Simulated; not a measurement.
# PbAg3Cs, PBEsol: a self-consistent calculation at fixed positions

Program: an electronic-structure code (development build), plane waves with its own PAW datasets. The cell is a known structure type with other elements put in, at an estimated volume. It was generated, and needn't be a real material.

## Input

Lengths are in Å, energies in eV and positions fractional. Keys for the starting density, mixing and convergence are left out.

```yaml
crystal:
  lattice:
    - [5.134887, 0.0, 0.0]
    - [0.0, 5.134887, 0.0]
    - [0.0, 0.0, 5.134887]
  atoms:
    - { symbol: Pb, position: [0.0, 0.0, 0.0] }
    - { symbol: Ag, position: [0.5, 0.0, 0.0] }
    - { symbol: Ag, position: [0.0, 0.5, 0.0] }
    - { symbol: Ag, position: [0.0, 0.0, 0.5] }
    - { symbol: Cs, position: [0.5, 0.5, 0.5] }
kpoints:
  mp_grid: { grid: [4, 4, 4], shift: [0.0, 0.0, 0.0] }
magnetization:
  spin_polarized: false
scf:
  occupations: { method: fermi_dirac }
  lower_state_search: "off"
hamiltonian:
  pseudopotentials: { kind: paw }
  xc: pbesol
basis:
  ecutwfc: 420
```

## Result

- Free energy: -39905.5981 eV per cell, -7981.1196 eV per atom (its zero depends on the PAW datasets)
- Energy extrapolated to zero smearing: -39905.5930 eV per cell
- Valence electrons: 80
- k-points at the start of the run: 10
- Spin: not polarised

Electrons near each atom are the smooth valence density's integral over a sphere (radii in Å: Pb 1.40, Ag 1.40, Cs 1.40). The spheres may overlap, only waves up to 11 Å⁻¹ are summed, and the values aren't ionic charges.

| Atom | Electrons |
|---|---|
| Pb 1 | 12.54 |
| Ag 2 | 18.14 |
| Ag 3 | 18.14 |
| Ag 4 | 18.14 |
| Cs 5 | 6.70 |

Long-wave Fourier components of the smooth valence density, as its integral over the cell times exp(-iG·r), in electrons:

| h k l | d, Å | Re | Im |
|---|---|---|---|
| 0 0 1 | 5.135 | 21.5 | 0.00 |
| 0 1 0 | 5.135 | 21.5 | 0.00 |
| 1 0 0 | 5.135 | 21.5 | 0.00 |
| 0 1 1 | 3.631 | -1.16 | 0.00 |
| 0 1 -1 | 3.631 | -1.16 | 0.00 |
| 1 0 1 | 3.631 | -1.16 | 0.00 |
| 1 0 -1 | 3.631 | -1.16 | 0.00 |
| 1 1 0 | 3.631 | -1.16 | 0.00 |
| 1 -1 0 | 3.631 | -1.16 | 0.00 |
| 1 1 1 | 2.965 | -33.1 | 0.00 |
| 1 1 -1 | 2.965 | -33.1 | 0.00 |
| 1 -1 1 | 2.965 | -33.1 | 0.00 |
| 1 -1 -1 | 2.965 | -33.1 | 0.00 |
| 0 0 2 | 2.567 | 41.4 | 0.00 |

This state isn't known to be the ground state.
